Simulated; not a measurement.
# ScSi2, r2SCAN: a self-consistent calculation at fixed positions

Program: an electronic-structure code (development build), plane waves with its own PAW datasets. The cell is a known structure type with other elements put in, at an estimated volume. It was generated, and needn't be a real material.

## Input

Lengths are in Å, energies in eV and positions fractional. Keys for the starting density, mixing and convergence are left out.

```yaml
crystal:
  lattice:
    - [1.821892, 3.15561, 0.0]
    - [-1.821892, 3.15561, 0.0]
    - [0.0, 0.0, 4.071784]
  atoms:
    - { symbol: Sc, position: [0.0, 0.0, 0.0] }
    - { symbol: Si, position: [0.3333, 0.3334, 0.5] }
    - { symbol: Si, position: [0.6666, 0.6667, 0.5] }
kpoints:
  mp_grid: { grid: [6, 6, 5], shift: [0.0, 0.0, 0.5] }
magnetization:
  spin_polarized: false
scf:
  occupations: { method: fermi_dirac }
  lower_state_search: "off"
hamiltonian:
  pseudopotentials: { kind: paw }
  xc: r2scan
basis:
  ecutwfc: 500
```

## Result

- Free energy: -3418.9937 eV per cell, -1139.6646 eV per atom (its zero depends on the PAW datasets)
- Energy extrapolated to zero smearing: -3418.9774 eV per cell
- Valence electrons: 19
- k-points at the start of the run: 39
- Spin: not polarised

Electrons near each atom are the smooth valence density's integral over a sphere (radii in Å: Sc 1.40, Si 1.40). The spheres may overlap, only waves up to 11 Å⁻¹ are summed, and the values aren't ionic charges.

| Atom | Electrons |
|---|---|
| Sc 1 | 9.59 |
| Si 2 | 4.27 |
| Si 3 | 4.27 |

Long-wave Fourier components of the smooth valence density, as its integral over the cell times exp(-iG·r), in electrons:

| h k l | d, Å | Re | Im |
|---|---|---|---|
| 0 0 1 | 4.072 | 3.73 | 0.00 |
| 1 1 0 | 3.156 | 5.28 | 0.00 |
| 1 0 0 | 3.156 | 5.28 | 0.00 |
| 0 1 0 | 3.156 | 5.28 | 0.00 |
| 1 1 1 | 2.494 | 5.85 | 0.00 |
| 1 1 -1 | 2.494 | 5.85 | 0.00 |
| 1 0 1 | 2.494 | 5.85 | 0.00 |
| 1 0 -1 | 2.494 | 5.85 | 0.00 |
| 0 1 1 | 2.494 | 5.85 | 0.00 |
| 0 1 -1 | 2.494 | 5.85 | 0.00 |
| 0 0 2 | 2.036 | 4.33 | 0.00 |
| 2 1 0 | 1.822 | 3.27 | 0.00 |
| 1 2 0 | 1.822 | 3.27 | 0.00 |
| 1 -1 0 | 1.822 | 3.27 | 0.00 |

This state isn't known to be the ground state.
